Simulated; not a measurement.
# KNi2Ge9, r2SCAN +U: a self-consistent calculation at fixed positions

Program: an electronic-structure code (development build), plane waves with its own PAW datasets. The cell is a known structure type with other elements put in, then strained and with its atoms displaced. It was generated, and needn't be a real material.

## Input

Lengths are in Å, energies in eV and positions fractional. Keys for the starting density, mixing and convergence are left out.

```yaml
crystal:
  lattice:
    - [3.915946, 6.790673, -0.027045]
    - [-3.911458, 6.788082, -0.024298]
    - [-0.001324, -0.01429, 3.770275]
  atoms:
    - { symbol: K, position: [0.998015, 0.980645, 0.999492] }
    - { symbol: Ni, position: [0.317474, 0.354833, 0.974193] }
    - { symbol: Ni, position: [0.676657, 0.67721, 0.050723] }
    - { symbol: Ge, position: [0.242504, 0.204859, 0.566187] }
    - { symbol: Ge, position: [0.780569, 0.404221, 0.525288] }
    - { symbol: Ge, position: [0.590419, 0.21001, 0.504958] }
    - { symbol: Ge, position: [0.818066, 0.780751, 0.423183] }
    - { symbol: Ge, position: [0.255553, 0.545136, 0.480468] }
    - { symbol: Ge, position: [0.418759, 0.790371, 0.507777] }
    - { symbol: Ge, position: [0.977931, 0.487948, 0.038184] }
    - { symbol: Ge, position: [0.475261, 0.529277, 0.997087] }
    - { symbol: Ge, position: [0.466159, 0.009934, 0.996118] }
kpoints:
  mp_grid: { grid: [3, 3, 5], shift: [0.0, 0.5, 0.5] }
magnetization:
  spin_polarized: false
scf:
  occupations: { method: cold, width: 0.1377 }
  lower_state_search: "off"
hamiltonian:
  pseudopotentials: { kind: paw }
  xc: r2scan
  hubbard:
    projectors: all-electron-ortho-atomic
    sites: [{ species: Ni, l: d, u_eff: 6.78 }]
basis:
  ecutwfc: 500
```

## Result

- Free energy: -51947.6804 eV per cell, -4328.9734 eV per atom (its zero depends on the PAW datasets)
- Energy extrapolated to zero smearing: -51947.6825 eV per cell
- Valence electrons: 171
- k-points at the start of the run: 23
- Spin: not polarised

Electrons near each atom are the smooth valence density's integral over a sphere (radii in Å: K 1.40, Ni 1.38, Ge 1.40). The spheres may overlap, only waves up to 11 Å⁻¹ are summed, and the values aren't ionic charges.

| Atom | Electrons |
|---|---|
| K 1 | 7.87 |
| Ni 2 | 18.66 |
| Ni 3 | 18.63 |
| Ge 4 | 13.27 |
| Ge 5 | 12.93 |
| Ge 6 | 12.96 |
| Ge 7 | 13.05 |
| Ge 8 | 13.28 |
| Ge 9 | 13.06 |
| Ge 10 | 13.38 |
| Ge 11 | 13.37 |
| Ge 12 | 13.29 |

Eigenvalues of the Hubbard occupation matrices (for one spin):

- Ni 2 3d: 0.88 0.89 0.91 0.93 0.94
- Ni 3 3d: 0.87 0.91 0.92 0.93 0.94

Long-wave Fourier components of the smooth valence density, as its integral over the cell times exp(-iG·r), in electrons:

| h k l | d, Å | Re | Im |
|---|---|---|---|
| 1 1 0 | 6.789 | -29.2 | 1.02 |
| 1 0 0 | 6.783 | -33.3 | -3.83 |
| 0 1 0 | 6.779 | -33.2 | -0.06 |
| 2 1 0 | 3.919 | 16.5 | 1.92 |
| 1 2 0 | 3.917 | 16.7 | -1.97 |
| 1 -1 0 | 3.914 | 20.1 | 1.20 |
| 0 0 1 | 3.770 | 4.78 | -3.78 |
| 2 2 0 | 3.395 | 1.70 | 6.48 |
| 2 0 0 | 3.392 | -11.0 | 20.5 |
| 0 2 0 | 3.390 | -1.02 | 2.93 |
| 1 1 -1 | 3.307 | -16.7 | -8.38 |
| 1 0 -1 | 3.301 | -17.3 | 1.73 |
| 0 1 -1 | 3.299 | -25.9 | 1.74 |
| 0 1 1 | 3.291 | 4.82 | 8.49 |

This state isn't known to be the ground state.
